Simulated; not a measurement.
# Ru4Pr2Ge4, PBE: a self-consistent calculation at fixed positions

Program: an electronic-structure code (development build), plane waves with its own PAW datasets. The cell is strained, with displaced atoms. It was generated, and needn't be a real material.

## Input

Lengths are in Å, energies in eV and positions fractional. Keys for the starting density, mixing and convergence are left out.

```yaml
crystal:
  lattice:
    - [-2.099141, 6.313062, 4.95677]
    - [4.197713, 0.003856, -0.005162]
    - [2.106853, 2.095808, -4.942584]
  atoms:
    - { symbol: Ru, position: [0.372643, 0.28295, 0.868112] }
    - { symbol: Ru, position: [0.880486, 0.248389, 0.380776] }
    - { symbol: Ru, position: [0.119703, 0.727968, 0.625814] }
    - { symbol: Ru, position: [0.614344, 0.75514, 0.11933] }
    - { symbol: Pr, position: [0.999394, 0.990244, 0.001467] }
    - { symbol: Pr, position: [0.51013, 0.008837, 0.496443] }
    - { symbol: Ge, position: [0.187154, 0.350733, 0.444942] }
    - { symbol: Ge, position: [0.695354, 0.360662, 0.936109] }
    - { symbol: Ge, position: [0.30928, 0.634543, 0.050101] }
    - { symbol: Ge, position: [0.805221, 0.604989, 0.558225] }
kpoints:
  mp_grid: { grid: [3, 5, 4], shift: [0.0, 0.0, 0.5] }
magnetization:
  spin_polarized: false
scf:
  occupations: { method: fermi_dirac }
  lower_state_search: "off"
hamiltonian:
  pseudopotentials: { kind: paw }
  xc: pbe
basis:
  ecutwfc: 420
```

## Result

- Free energy: -54568.6794 eV per cell, -5456.8679 eV per atom (its zero depends on the PAW datasets)
- Energy extrapolated to zero smearing: -54568.2735 eV per cell
- Valence electrons: 146
- k-points at the start of the run: 30
- Spin: not polarised

Electrons near each atom are the smooth valence density's integral over a sphere (radii in Å: Ru 1.40, Pr 1.40, Ge 1.40). The spheres may overlap, only waves up to 11 Å⁻¹ are summed, and the values aren't ionic charges.

| Atom | Electrons |
|---|---|
| Ru 1 | 15.41 |
| Ru 2 | 15.43 |
| Ru 3 | 15.45 |
| Ru 4 | 15.41 |
| Pr 5 | 10.41 |
| Pr 6 | 10.42 |
| Ge 7 | 13.61 |
| Ge 8 | 13.51 |
| Ge 9 | 13.65 |
| Ge 10 | 13.59 |

Long-wave Fourier components of the smooth valence density, as its integral over the cell times exp(-iG·r), in electrons:

| h k l | d, Å | Re | Im |
|---|---|---|---|
| 1 0 0 | 7.748 | 0.52 | 0.23 |
| 0 0 1 | 5.179 | -0.41 | 2.06 |
| 1 0 -1 | 4.944 | -34.7 | -1.26 |
| 2 0 0 | 3.874 | -14.8 | -1.11 |
| 1 -1 -1 | 3.867 | -14.5 | 2.35 |
| 1 0 1 | 3.864 | -15.5 | -1.00 |
| 0 1 0 | 3.861 | -17.9 | -2.16 |
| 0 1 1 | 3.693 | 1.12 | -0.66 |
| 1 -1 0 | 3.685 | -1.20 | 2.92 |
| 2 0 -1 | 3.583 | -0.07 | 4.15 |
| 2 -1 -1 | 3.267 | -0.90 | -3.03 |
| 1 1 0 | 3.264 | 0.90 | 0.14 |
| 1 1 1 | 2.973 | 11.0 | 3.32 |
| 2 -1 0 | 2.968 | 11.2 | -5.72 |

This state isn't known to be the ground state.
